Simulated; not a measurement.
# Rb2KF6Fe, LDA: a self-consistent calculation at fixed positions

Program: an electronic-structure code (development build), plane waves with its own PAW datasets. The cell is a known structure type with other elements put in, at an estimated volume. It was generated, and needn't be a real material.

## Input

Lengths are in Å, energies in eV and positions fractional. Keys for the starting density, mixing and convergence are left out.

```yaml
crystal:
  lattice:
    - [0.0, 4.36695406, 4.36695406]
    - [4.36695406, 0.0, 4.36695406]
    - [4.36695406, 4.36695406, 0.0]
  atoms:
    - { symbol: Rb, position: [0.25, 0.25, 0.25], spin: 0.0 }
    - { symbol: Rb, position: [0.75, 0.75, 0.75], spin: 0.0 }
    - { symbol: K, position: [0.5, 0.5, 0.5], spin: 0.0 }
    - { symbol: F, position: [0.78, 0.22, 0.22], spin: 0.0 }
    - { symbol: F, position: [0.22, 0.78, 0.22], spin: 0.0 }
    - { symbol: F, position: [0.22, 0.78, 0.78], spin: 0.0 }
    - { symbol: F, position: [0.78, 0.22, 0.78], spin: 0.0 }
    - { symbol: F, position: [0.22, 0.22, 0.78], spin: 0.0 }
    - { symbol: F, position: [0.78, 0.78, 0.22], spin: 0.0 }
    - { symbol: Fe, position: [0.0, 0.0, 0.0], spin: 4.0 }
kpoints:
  mp_grid: { grid: [4, 4, 4], shift: [0.0, 0.0, 0.0] }
magnetization:
  spin_polarized: true
scf:
  occupations: { method: fermi_dirac, width: 0.0246 }
hamiltonian:
  pseudopotentials: { kind: paw }
  xc: lda
basis:
  ecutwfc: 420
```

## Result

- Free energy: -17029.4308 eV per cell, -1702.9431 eV per atom (its zero depends on the PAW datasets)
- Energy extrapolated to zero smearing: -17029.4308 eV per cell
- Valence electrons: 85
- k-points at the start of the run: 8
- Spin: collinear
- Total spin moment of the cell: about 5.0 μB

Electrons near each atom are the smooth valence density's integral over a sphere (radii in Å: Rb 1.40, K 1.40, F 0.96, Fe 1.40). The spheres may overlap, only waves up to 11 Å⁻¹ are summed, and the values aren't ionic charges. The spin moments are the program's own, from other spheres that don't overlap.

| Atom | Electrons | Spin moment, μB |
|---|---|---|
| Rb 1 | 7.43 | 0.00 |
| Rb 2 | 7.43 | 0.00 |
| K 3 | 7.98 | 0.01 |
| F 4 | 6.69 | 0.12 |
| F 5 | 6.69 | 0.12 |
| F 6 | 6.69 | 0.12 |
| F 7 | 6.69 | 0.12 |
| F 8 | 6.69 | 0.12 |
| F 9 | 6.69 | 0.12 |
| Fe 10 | 16.28 | 3.85 |

Long-wave Fourier components of the smooth valence density, as its integral over the cell times exp(-iG·r), in electrons:

| h k l | d, Å | Re | Im |
|---|---|---|---|
| 0 0 1 | 5.043 | 13.9 | 0.00 |
| 0 1 0 | 5.043 | 13.9 | 0.00 |
| 1 0 0 | 5.043 | 13.9 | 0.00 |
| 1 1 1 | 5.043 | 13.9 | 0.00 |
| 0 1 1 | 4.367 | 21.3 | 0.00 |
| 1 0 1 | 4.367 | 21.3 | 0.00 |
| 1 1 0 | 4.367 | 21.3 | 0.00 |
| 1 2 1 | 3.088 | 15.5 | 0.00 |
| 2 1 1 | 3.088 | 15.5 | 0.00 |
| 0 1 -1 | 3.088 | 15.5 | 0.00 |
| 1 0 -1 | 3.088 | 15.5 | 0.00 |
| 1 1 2 | 3.088 | 15.5 | 0.00 |
| 1 -1 0 | 3.088 | 15.5 | 0.00 |
| 1 2 2 | 2.633 | 4.22 | 0.00 |

This state isn't known to be the ground state.
